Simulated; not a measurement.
# SF8Si2, PBE: a self-consistent calculation at fixed positions

Program: an electronic-structure code (development build), plane waves with its own PAW datasets. The cell is a slab in vacuum. It was generated, and needn't be a real material.

## Input

Lengths are in Å, energies in eV and positions fractional. Keys for the starting density, mixing and convergence are left out.

```yaml
crystal:
  lattice:
    - [6.75981, 0.0, 0.0]
    - [-1.928156, -4.690917, 0.0]
    - [0.0, 0.0, 14.643634]
  atoms:
    - { symbol: S, position: [0.056533, 0.031784, 0.07044] }
    - { symbol: F, position: [0.282585, 0.643767, 0.089765] }
    - { symbol: F, position: [0.834174, 0.428356, 0.046744] }
    - { symbol: F, position: [0.663183, 0.830494, 0.110346] }
    - { symbol: F, position: [0.485309, 0.243623, 0.020151] }
    - { symbol: F, position: [0.432176, 0.504041, 0.207107] }
    - { symbol: F, position: [0.984987, 0.269305, 0.223893] }
    - { symbol: F, position: [0.986725, 0.723394, 0.228628] }
    - { symbol: F, position: [0.433122, 0.946807, 0.208439] }
    - { symbol: Si, position: [0.447161, 0.719769, 0.155593] }
    - { symbol: Si, position: [0.975212, 0.503329, 0.286648] }
kpoints:
  mp_grid: { grid: [3, 4, 1], shift: [0.0, 0.5, 0.0] }
magnetization:
  spin_polarized: false
scf:
  occupations: { method: fermi_dirac }
  lower_state_search: "off"
hamiltonian:
  pseudopotentials: { kind: paw }
  xc: pbe
basis:
  ecutwfc: 420
```

## Result

- Free energy: -8630.8953 eV per cell, -784.6268 eV per atom (its zero depends on the PAW datasets)
- Energy extrapolated to zero smearing: -8630.7788 eV per cell
- Valence electrons: 70
- k-points at the start of the run: 6
- Spin: not polarised

Electrons near each atom are the smooth valence density's integral over a sphere (radii in Å: S 1.32, F 0.96, Si 1.40). The spheres may overlap, only waves up to 11 Å⁻¹ are summed, and the values aren't ionic charges.

| Atom | Electrons |
|---|---|
| S 1 | 4.51 |
| F 2 | 6.94 |
| F 3 | 6.40 |
| F 4 | 6.87 |
| F 5 | 6.41 |
| F 6 | 7.03 |
| F 7 | 6.83 |
| F 8 | 6.93 |
| F 9 | 6.94 |
| Si 10 | 13.53 |
| Si 11 | 7.38 |

Long-wave Fourier components of the smooth valence density, as its integral over the cell times exp(-iG·r), in electrons:

| h k l | d, Å | Re | Im |
|---|---|---|---|
| 0 0 1 | 14.644 | 37.0 | -47.1 |
| 0 0 2 | 7.322 | -8.65 | -34.1 |
| 1 0 0 | 6.252 | -2.39 | -2.02 |
| 1 0 1 | 5.750 | -9.77 | -0.41 |
| 1 0 -1 | 5.750 | -3.13 | 1.48 |
| 0 0 3 | 4.881 | -8.22 | -1.58 |
| 1 0 2 | 4.755 | -7.03 | 11.2 |
| 1 0 -2 | 4.755 | -3.85 | -1.43 |
| 1 -1 0 | 4.709 | -6.91 | 3.59 |
| 0 1 0 | 4.691 | -7.11 | 4.80 |
| 1 -1 1 | 4.483 | 4.91 | 4.68 |
| 1 -1 -1 | 4.483 | -9.51 | -4.59 |
| 0 1 1 | 4.467 | 5.13 | 4.74 |
| 0 1 -1 | 4.467 | -10.7 | -4.16 |

This state isn't known to be the ground state.
